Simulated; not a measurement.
# Br2N2Hf2, PBE: a self-consistent calculation at fixed positions

Program: an electronic-structure code (development build), plane waves with its own PAW datasets. The cell is strained, with displaced atoms. It was generated, and needn't be a real material.

## Input

Lengths are in Å, energies in eV and positions fractional. Keys for the starting density, mixing and convergence are left out.

```yaml
crystal:
  lattice:
    - [4.167282, 0.000638, 0.003996]
    - [0.000552, 3.59934, 0.008199]
    - [0.008392, 0.019902, 8.76972]
  atoms:
    - { symbol: Br, position: [0.240955, 0.273986, 0.344564] }
    - { symbol: Br, position: [0.774397, 0.732112, 0.660705] }
    - { symbol: "N", position: [0.263152, 0.231889, 0.970035] }
    - { symbol: "N", position: [0.764607, 0.757719, 0.042596] }
    - { symbol: Hf, position: [0.275327, 0.754591, 0.112984] }
    - { symbol: Hf, position: [0.748433, 0.254031, 0.916819] }
kpoints:
  mp_grid: { grid: [4, 5, 2], shift: [0.5, 0.0, 0.5] }
magnetization:
  spin_polarized: false
scf:
  occupations: { method: fermi_dirac }
  lower_state_search: "off"
hamiltonian:
  pseudopotentials: { kind: paw }
  xc: pbe
basis:
  ecutwfc: 420
```

## Result

- Free energy: -37786.7161 eV per cell, -6297.7860 eV per atom (its zero depends on the PAW datasets)
- Energy extrapolated to zero smearing: -37786.7161 eV per cell
- Valence electrons: 76
- k-points at the start of the run: 20
- Spin: not polarised

Electrons near each atom are the smooth valence density's integral over a sphere (radii in Å: Br 1.40, N 1.02, Hf 1.40). The spheres may overlap, only waves up to 11 Å⁻¹ are summed, and the values aren't ionic charges.

| Atom | Electrons |
|---|---|
| Br 1 | 6.13 |
| Br 2 | 6.07 |
| N 3 | 5.03 |
| N 4 | 5.06 |
| Hf 5 | 24.15 |
| Hf 6 | 24.24 |

Long-wave Fourier components of the smooth valence density, as its integral over the cell times exp(-iG·r), in electrons:

| h k l | d, Å | Re | Im |
|---|---|---|---|
| 0 0 1 | 8.770 | 42.2 | -3.93 |
| 0 0 2 | 4.385 | 17.6 | -3.16 |
| 1 0 0 | 4.167 | -2.50 | 0.21 |
| 1 0 1 | 3.767 | -30.2 | 4.44 |
| 1 0 -1 | 3.761 | 24.2 | 0.26 |
| 0 1 0 | 3.599 | -0.30 | 0.04 |
| 0 1 1 | 3.335 | 18.2 | -2.40 |
| 0 1 -1 | 3.325 | -16.0 | -1.52 |
| 1 0 2 | 3.024 | -24.6 | 7.86 |
| 1 0 -2 | 3.018 | 23.0 | 3.72 |
| 0 0 3 | 2.923 | 1.89 | 1.68 |
| 0 1 2 | 2.788 | 38.6 | -7.03 |
| 0 1 -2 | 2.776 | -37.1 | -5.27 |
| 1 1 0 | 2.724 | 21.0 | -2.61 |

This state isn't known to be the ground state.
